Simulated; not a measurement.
# F4V2, PBE: a self-consistent calculation at fixed positions

Program: an electronic-structure code (development build), plane waves with its own PAW datasets. The cell is strained, with displaced atoms. It was generated, and needn't be a real material.

## Input

Lengths are in Å, energies in eV and positions fractional. Keys for the starting density, mixing and convergence are left out.

```yaml
crystal:
  lattice:
    - [5.003223, -0.004657, -0.031009]
    - [-0.004657, 4.73665, -0.034456]
    - [-0.020886, -0.023207, 3.27628]
  atoms:
    - { symbol: F, position: [0.313806, 0.305728, 0.015035] }
    - { symbol: F, position: [0.201005, 0.819939, 0.497594] }
    - { symbol: F, position: [0.706375, 0.675303, 0.025118] }
    - { symbol: F, position: [0.784521, 0.203613, 0.480965] }
    - { symbol: V, position: [0.9938, 0.968996, 0.972547] }
    - { symbol: V, position: [0.508347, 0.506377, 0.494836] }
kpoints:
  mp_grid: { grid: [4, 4, 6], shift: [0.0, 0.0, 0.0] }
magnetization:
  spin_polarized: false
scf:
  occupations: { method: fermi_dirac }
  lower_state_search: "off"
hamiltonian:
  pseudopotentials: { kind: paw }
  xc: pbe
basis:
  ecutwfc: 420
```

## Result

- Free energy: -9058.6145 eV per cell, -1509.7691 eV per atom (its zero depends on the PAW datasets)
- Energy extrapolated to zero smearing: -9058.3862 eV per cell
- Valence electrons: 54
- k-points at the start of the run: 52
- Spin: not polarised

Electrons near each atom are the smooth valence density's integral over a sphere (radii in Å: F 0.96, V 1.40). The spheres may overlap, only waves up to 11 Å⁻¹ are summed, and the values aren't ionic charges.

| Atom | Electrons |
|---|---|
| F 1 | 6.71 |
| F 2 | 6.73 |
| F 3 | 6.75 |
| F 4 | 6.71 |
| V 5 | 12.10 |
| V 6 | 12.26 |

Long-wave Fourier components of the smooth valence density, as its integral over the cell times exp(-iG·r), in electrons:

| h k l | d, Å | Re | Im |
|---|---|---|---|
| 1 0 0 | 5.003 | -0.91 | 1.39 |
| 0 1 0 | 4.736 | -0.71 | 1.78 |
| 1 -1 0 | 3.443 | 20.1 | -4.07 |
| 1 1 0 | 3.436 | 20.8 | 1.01 |
| 0 0 1 | 3.276 | -0.18 | -0.98 |
| 1 0 -1 | 2.756 | 8.67 | -1.93 |
| 1 0 1 | 2.725 | 10.2 | 1.80 |
| 0 1 -1 | 2.712 | 8.05 | -0.77 |
| 0 1 1 | 2.676 | 6.94 | 3.00 |
| 2 0 0 | 2.502 | -1.41 | 0.00 |
| 1 1 -1 | 2.394 | -15.9 | 1.39 |
| 1 -1 1 | 2.375 | 16.7 | -0.86 |
| 1 -1 -1 | 2.371 | 16.2 | -1.50 |
| 0 2 0 | 2.368 | 0.15 | 2.39 |

This state isn't known to be the ground state.
